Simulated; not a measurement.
# Li2O3PtNi4Ag4, r2SCAN: a self-consistent calculation at fixed positions

Program: an electronic-structure code (development build), plane waves with its own PAW datasets. The cell is a stack of two films. It was generated, and needn't be a real material.

## Input

Lengths are in Å, energies in eV and positions fractional. Keys for the starting density, mixing and convergence are left out.

```yaml
crystal:
  lattice:
    - [3.186182, 0.03639, 0.012471]
    - [-0.001352, 3.122694, 0.002622]
    - [0.09304, 0.020668, 23.264244]
  atoms:
    - { symbol: Li, position: [0.728291, 0.245658, 0.058597] }
    - { symbol: Li, position: [0.009902, 0.624502, 0.272622] }
    - { symbol: O, position: [0.277784, 0.79849, 0.036586] }
    - { symbol: O, position: [0.46851, 0.015941, 0.293718] }
    - { symbol: Pt, position: [0.530172, 0.092398, 0.365775] }
    - { symbol: O, position: [0.976627, 0.570994, 0.363955] }
    - { symbol: Ni, position: [0.531786, 0.360966, 0.452923] }
    - { symbol: Ni, position: [0.517901, 0.394773, 0.594126] }
    - { symbol: Ni, position: [0.445799, 0.356181, 0.727922] }
    - { symbol: Ni, position: [0.514721, 0.384373, 0.877799] }
    - { symbol: Ag, position: [0.114676, 0.849206, 0.512206] }
    - { symbol: Ag, position: [0.02726, 0.889251, 0.65444] }
    - { symbol: Ag, position: [0.958479, 0.923234, 0.810032] }
    - { symbol: Ag, position: [0.051508, 0.877128, 0.947885] }
kpoints:
  mp_grid: { grid: [6, 6, 1], shift: [0.5, 0.0, 0.0] }
magnetization:
  spin_polarized: false
scf:
  occupations: { method: methfessel_paxton, width: 0.0371 }
  lower_state_search: "off"
hamiltonian:
  pseudopotentials: { kind: paw }
  xc: r2scan
basis:
  ecutwfc: 500
```

## Result

- Free energy: -68439.2922 eV per cell, -4888.5209 eV per atom (its zero depends on the PAW datasets)
- Energy extrapolated to zero smearing: -68439.2922 eV per cell
- Valence electrons: 190
- k-points at the start of the run: 18
- Spin: not polarised

Electrons near each atom are the smooth valence density's integral over a sphere (radii in Å: Li 1.40, O 0.95, Pt 1.40, Ni 1.38, Ag 1.40). The spheres may overlap, only waves up to 11 Å⁻¹ are summed, and the values aren't ionic charges.

| Atom | Electrons |
|---|---|
| Li 1 | 2.65 |
| Li 2 | 2.92 |
| O 3 | 5.48 |
| O 4 | 5.87 |
| Pt 5 | 17.74 |
| O 6 | 5.61 |
| Ni 7 | 17.74 |
| Ni 8 | 17.33 |
| Ni 9 | 17.20 |
| Ni 10 | 17.31 |
| Ag 11 | 18.12 |
| Ag 12 | 18.13 |
| Ag 13 | 18.03 |
| Ag 14 | 17.97 |

Long-wave Fourier components of the smooth valence density, as its integral over the cell times exp(-iG·r), in electrons:

| h k l | d, Å | Re | Im |
|---|---|---|---|
| 0 0 1 | 23.264 | -35.5 | 46.6 |
| 0 0 2 | 11.632 | 14.6 | 32.5 |
| 0 0 3 | 7.755 | 11.4 | 3.47 |
| 0 0 4 | 5.816 | -11.0 | 0.74 |
| 0 0 5 | 4.653 | -7.28 | -2.63 |
| 0 0 6 | 3.877 | 6.47 | 2.61 |
| 0 0 7 | 3.323 | -14.7 | -9.05 |
| 1 0 0 | 3.186 | -17.1 | -11.9 |
| 1 0 1 | 3.160 | 25.0 | 8.95 |
| 1 0 -1 | 3.153 | 15.0 | -7.88 |
| 0 1 0 | 3.123 | 9.58 | -6.03 |
| 0 1 1 | 3.095 | 8.85 | 8.87 |
| 0 1 -1 | 3.094 | 7.14 | 17.0 |
| 1 0 2 | 3.079 | -5.83 | -18.0 |

This state isn't known to be the ground state.
